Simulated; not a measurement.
# KOsBr6, a composed functional: a self-consistent calculation at fixed positions

Program: an electronic-structure code (development build), plane waves with its own PAW datasets. The cell is a crystal's, with a point defect. It was generated, and needn't be a real material.

## Input

Lengths are in Å, energies in eV and positions fractional. Keys for the starting density, mixing and convergence are left out.

```yaml
crystal:
  lattice:
    - [-0.005978, 5.081199, 5.07859]
    - [5.079324, -0.000171, 5.072782]
    - [5.067606, 5.063673, 0.011548]
  atoms:
    - { symbol: K, position: [0.250311, 0.256311, 0.228462] }
    - { symbol: Os, position: [0.99527, 0.007781, 0.016614] }
    - { symbol: Br, position: [0.743092, 0.225519, 0.258367] }
    - { symbol: Br, position: [0.25432, 0.731829, 0.252189] }
    - { symbol: Br, position: [0.213337, 0.749245, 0.79037] }
    - { symbol: Br, position: [0.753305, 0.239992, 0.74977] }
    - { symbol: Br, position: [0.232457, 0.262433, 0.750509] }
    - { symbol: Br, position: [0.74505, 0.722398, 0.249376] }
kpoints:
  mp_grid: { grid: [3, 3, 3], shift: [0.0, 0.0, 0.0] }
magnetization:
  spin_polarized: false
scf:
  occupations: { method: tetrahedron }
  lower_state_search: "off"
hamiltonian:
  pseudopotentials: { kind: paw }
  xc:
    exchange: { pbe: { weight: 1.0, kappa: 0.839, mu: 0.2041 } }
    correlation: pbesol
basis:
  ecutwfc: 420
```

## Result

- Free energy: -29610.4410 eV per cell, -3701.3051 eV per atom (its zero depends on the PAW datasets)
- Valence electrons: 67
- k-points at the start of the run: 14
- Spin: not polarised

Electrons near each atom are the smooth valence density's integral over a sphere (radii in Å: K 1.40, Os 1.40, Br 1.40). The spheres may overlap, only waves up to 11 Å⁻¹ are summed, and the values aren't ionic charges.

| Atom | Electrons |
|---|---|
| K 1 | 7.80 |
| Os 2 | 14.65 |
| Br 3 | 6.13 |
| Br 4 | 6.03 |
| Br 5 | 6.08 |
| Br 6 | 6.02 |
| Br 7 | 6.04 |
| Br 8 | 5.98 |

Long-wave Fourier components of the smooth valence density, as its integral over the cell times exp(-iG·r), in electrons:

| h k l | d, Å | Re | Im |
|---|---|---|---|
| 1 0 0 | 5.869 | 14.9 | -6.67 |
| 0 1 0 | 5.860 | 12.3 | -7.83 |
| 1 1 1 | 5.860 | 12.8 | 5.67 |
| 0 0 1 | 5.842 | 15.4 | -8.72 |
| 0 1 1 | 5.076 | 15.9 | -0.56 |
| 1 0 1 | 5.072 | 15.8 | -1.04 |
| 1 1 0 | 5.070 | 15.7 | 1.65 |
| 1 -1 0 | 3.595 | 8.68 | 1.63 |
| 2 1 1 | 3.592 | 8.53 | -0.68 |
| 1 2 1 | 3.589 | 8.81 | -2.72 |
| 1 0 -1 | 3.585 | 8.98 | -2.15 |
| 1 1 2 | 3.582 | 8.32 | 0.07 |
| 0 1 -1 | 3.580 | 8.37 | 0.16 |
| 2 0 1 | 3.064 | 9.49 | 4.80 |

This state isn't known to be the ground state.
